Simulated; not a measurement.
# Yb4Rh4In4, BLYP: a self-consistent calculation at fixed positions

Program: an electronic-structure code (development build), plane waves with its own PAW datasets. The cell matches entry 1534750 of the Crystallography Open Database, at 0.997 times its volume per atom.

## Input

Lengths are in Å, energies in eV and positions fractional. Keys for the starting density, mixing and convergence are left out.

```yaml
crystal:
  lattice:
    - [6.92093, 0.0, 0.0]
    - [0.0, 4.1361771, 0.0]
    - [0.0, 0.0, 8.48011194]
  atoms:
    - { symbol: Yb, position: [0.03783, 0.25, 0.82389], spin: 1.0 }
    - { symbol: Yb, position: [0.46217, 0.75, 0.32389], spin: 1.0 }
    - { symbol: Yb, position: [0.53783, 0.25, 0.67611], spin: 1.0 }
    - { symbol: Yb, position: [0.96217, 0.75, 0.17611], spin: 1.0 }
    - { symbol: Rh, position: [0.747, 0.25, 0.36568], spin: 1.0 }
    - { symbol: Rh, position: [0.753, 0.75, 0.86568], spin: 1.0 }
    - { symbol: Rh, position: [0.247, 0.25, 0.13432], spin: 1.0 }
    - { symbol: Rh, position: [0.253, 0.75, 0.63432], spin: 1.0 }
    - { symbol: In, position: [0.1425, 0.25, 0.441] }
    - { symbol: In, position: [0.3575, 0.75, 0.941] }
    - { symbol: In, position: [0.6425, 0.25, 0.059] }
    - { symbol: In, position: [0.8575, 0.75, 0.559] }
kpoints:
  mp_grid: { grid: [3, 4, 2], shift: [0.0, 0.5, 0.5] }
magnetization:
  spin_polarized: true
scf:
  occupations: { method: fermi_dirac }
hamiltonian:
  pseudopotentials: { kind: paw }
  xc: blyp
basis:
  ecutwfc: 420
```

## Result

- Free energy: -103403.8854 eV per cell, -8616.9904 eV per atom (its zero depends on the PAW datasets)
- Energy extrapolated to zero smearing: -103403.6281 eV per cell
- Valence electrons: 216
- k-points at the start of the run: 4
- Spin: collinear, with every site's spin moment under 0.01 μB

Electrons near each atom are the smooth valence density's integral over a sphere (radii in Å: Yb 1.40, Rh 1.40, In 1.40). The spheres may overlap, only waves up to 11 Å⁻¹ are summed, and the values aren't ionic charges.

| Atom | Electrons |
|---|---|
| Yb 1 | 22.15 |
| Yb 2 | 22.15 |
| Yb 3 | 22.15 |
| Yb 4 | 22.15 |
| Rh 5 | 16.40 |
| Rh 6 | 16.40 |
| Rh 7 | 16.40 |
| Rh 8 | 16.40 |
| In 9 | 11.71 |
| In 10 | 11.71 |
| In 11 | 11.71 |
| In 12 | 11.71 |

Long-wave Fourier components of the smooth valence density, as its integral over the cell times exp(-iG·r), in electrons:

| h k l | d, Å | Re | Im |
|---|---|---|---|
| 1 0 1 | 5.362 | 12.1 | 0.00 |
| 1 0 -1 | 5.362 | 12.1 | 0.00 |
| 0 0 2 | 4.240 | -24.3 | 0.00 |
| 0 1 1 | 3.717 | 15.1 | 0.00 |
| 0 1 -1 | 3.717 | -15.1 | 0.00 |
| 1 0 2 | 3.615 | -16.9 | 0.00 |
| 1 0 -2 | 3.615 | 16.9 | 0.00 |
| 2 0 0 | 3.461 | 7.58 | 0.00 |
| 1 1 1 | 3.275 | -14.3 | 0.00 |
| 1 1 -1 | 3.275 | -14.3 | 0.00 |
| 1 -1 1 | 3.275 | 14.3 | 0.00 |
| 1 -1 -1 | 3.275 | 14.3 | 0.00 |
| 2 0 1 | 3.204 | 15.3 | 0.00 |
| 2 0 -1 | 3.204 | -15.3 | 0.00 |

This state isn't known to be the ground state.
